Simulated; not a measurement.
# S6In2Zn3, r2SCAN: a self-consistent calculation at fixed positions

Program: an electronic-structure code (development build), plane waves with its own PAW datasets. The cell is a slab in vacuum. It was generated, and needn't be a real material.

## Input

Lengths are in Å, energies in eV and positions fractional. Keys for the starting density, mixing and convergence are left out.

```yaml
crystal:
  lattice:
    - [3.813838, 0.0, 0.0]
    - [-0.007916, 18.527901, 0.0]
    - [0.0, 0.0, 19.26724458]
  atoms:
    - { symbol: S, position: [0.746332, 0.340804, 0.49534037] }
    - { symbol: In, position: [0.235346, 0.051215, 0.55629401] }
    - { symbol: In, position: [0.25237, 0.418974, 0.44116324] }
    - { symbol: S, position: [0.259276, 0.180401, 0.55297545] }
    - { symbol: Zn, position: [0.743382, 0.793989, 0.49794369] }
    - { symbol: S, position: [0.771247, 0.997712, 0.50073723] }
    - { symbol: Zn, position: [0.245501, 0.616665, 0.55883676] }
    - { symbol: S, position: [0.741466, 0.664524, 0.49593165] }
    - { symbol: S, position: [0.258819, 0.837573, 0.55374325] }
    - { symbol: S, position: [0.248325, 0.492157, 0.55106738] }
    - { symbol: Zn, position: [0.751766, 0.218142, 0.49865264] }
kpoints:
  mp_grid: { grid: [5, 1, 1], shift: [0.0, 0.5, 0.0] }
magnetization:
  spin_polarized: false
scf:
  occupations: { method: fermi_dirac }
  lower_state_search: "off"
hamiltonian:
  pseudopotentials: { kind: paw }
  xc: r2scan
efield:
  axis: 3
  dipole_correction: true
  amplitude: 0.252
basis:
  ecutwfc: 500
```

## Result

- Free energy: -26636.7280 eV per cell, -2421.5207 eV per atom (its zero depends on the PAW datasets)
- Energy extrapolated to zero smearing: -26636.6109 eV per cell
- Valence electrons: 98
- k-points at the start of the run: 3
- Spin: not polarised

Electrons near each atom are the smooth valence density's integral over a sphere (radii in Å: S 1.32, In 1.40, Zn 1.40). The spheres may overlap, only waves up to 11 Å⁻¹ are summed, and the values aren't ionic charges.

| Atom | Electrons |
|---|---|
| S 1 | 5.28 |
| In 2 | 11.53 |
| In 3 | 11.33 |
| S 4 | 5.41 |
| Zn 5 | 11.19 |
| S 6 | 5.30 |
| Zn 7 | 11.09 |
| S 8 | 5.25 |
| S 9 | 5.18 |
| S 10 | 5.15 |
| Zn 11 | 11.34 |

Long-wave Fourier components of the smooth valence density, as the integral over the cell of the density times exp(-iG·r), in electrons:

| h k l | d, Å | Re | Im |
|---|---|---|---|
| 0 0 1 | 19.267 | -93.1 | 9.20 |
| 0 1 0 | 18.528 | -2.99 | -2.84 |
| 0 1 1 | 13.355 | -1.10 | 7.57 |
| 0 1 -1 | 13.355 | 5.77 | -2.38 |
| 0 0 2 | 9.634 | 79.6 | -16.5 |
| 0 2 0 | 9.264 | -3.07 | -4.90 |
| 0 1 2 | 8.547 | 5.61 | -10.8 |
| 0 1 -2 | 8.547 | -6.73 | 6.87 |
| 0 2 1 | 8.349 | 13.6 | 5.96 |
| 0 2 -1 | 8.349 | -5.42 | 3.11 |
| 0 2 2 | 6.678 | -24.2 | -6.17 |
| 0 2 -2 | 6.678 | 10.3 | -0.72 |
| 0 0 3 | 6.422 | -60.7 | 20.7 |
| 0 3 0 | 6.176 | -1.76 | -9.09 |

This state isn't known to be the ground state.
